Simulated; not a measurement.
# OCH4, a composed functional: a self-consistent calculation at fixed positions

Program: an electronic-structure code (development build), plane waves with its own PAW datasets. The system is an isolated atom, molecule or cluster in a periodic box.

## Input

Lengths are in Å, energies in eV and positions fractional. Keys for the starting density, mixing and convergence are left out.

```yaml
crystal:
  lattice:
    - [10.643053, 0.0, 0.0]
    - [0.0, 10.922126, 0.0]
    - [0.0, 0.0, 10.372465]
  atoms:
    - { symbol: O, position: [0.405187785, 0.527963135, 0.458064153] }
    - { symbol: C, position: [0.534021578, 0.480999388, 0.510702804] }
    - { symbol: H, position: [0.425118886, 0.605165227, 0.415757953] }
    - { symbol: H, position: [0.55013251, 0.546475536, 0.584242047] }
    - { symbol: H, position: [0.528079333, 0.394834773, 0.512938272] }
    - { symbol: H, position: [0.594812215, 0.508312995, 0.432949164] }
kpoints:
  mp_grid: { grid: [1, 1, 1], shift: [0.0, 0.0, 0.0] }
magnetization:
  spin_polarized: false
scf:
  occupations: { method: fixed }
  lower_state_search: "off"
hamiltonian:
  pseudopotentials: { kind: paw }
  xc: { exchange: r2scan, correlation: pbesol }
basis:
  ecutwfc: 500
```

## Result

- Free energy: -885.9023 eV per cell, -147.6504 eV per atom (its zero depends on the PAW datasets)
- Valence electrons: 14
- k-points at the start of the run: 1
- Spin: not polarised

Electrons near each atom are the smooth valence density's integral over a sphere (radii in Å: O 0.95, C 1.06, H 0.66). The spheres may overlap, only waves up to 11 Å⁻¹ are summed, and the values aren't ionic charges.

| Atom | Electrons |
|---|---|
| O 1 | 5.87 |
| C 2 | 4.70 |
| H 3 | 1.05 |
| H 4 | 0.92 |
| H 5 | 1.09 |
| H 6 | 0.92 |

Long-wave Fourier components of the smooth valence density, as its integral over the cell times exp(-iG·r), in electrons:

| h k l | d, Å | Re | Im |
|---|---|---|---|
| 0 1 0 | 10.922 | -13.1 | 0.83 |
| 1 0 0 | 10.643 | -12.0 | -2.09 |
| 0 0 1 | 10.373 | -13.0 | -1.57 |
| 1 1 0 | 7.622 | 12.1 | 1.40 |
| 1 -1 0 | 7.622 | 10.3 | 2.55 |
| 0 1 1 | 7.521 | 12.5 | 0.78 |
| 0 1 -1 | 7.521 | 11.7 | -2.17 |
| 1 0 1 | 7.428 | 10.1 | 3.13 |
| 1 0 -1 | 7.428 | 12.2 | 0.77 |
| 1 1 1 | 6.142 | -10.6 | -2.73 |
| 1 1 -1 | 6.142 | -11.8 | -0.04 |
| 1 -1 1 | 6.142 | -8.24 | -3.18 |
| 1 -1 -1 | 6.142 | -10.9 | -1.44 |
| 0 2 0 | 5.461 | 10.7 | -1.55 |

This state isn't known to be the ground state.
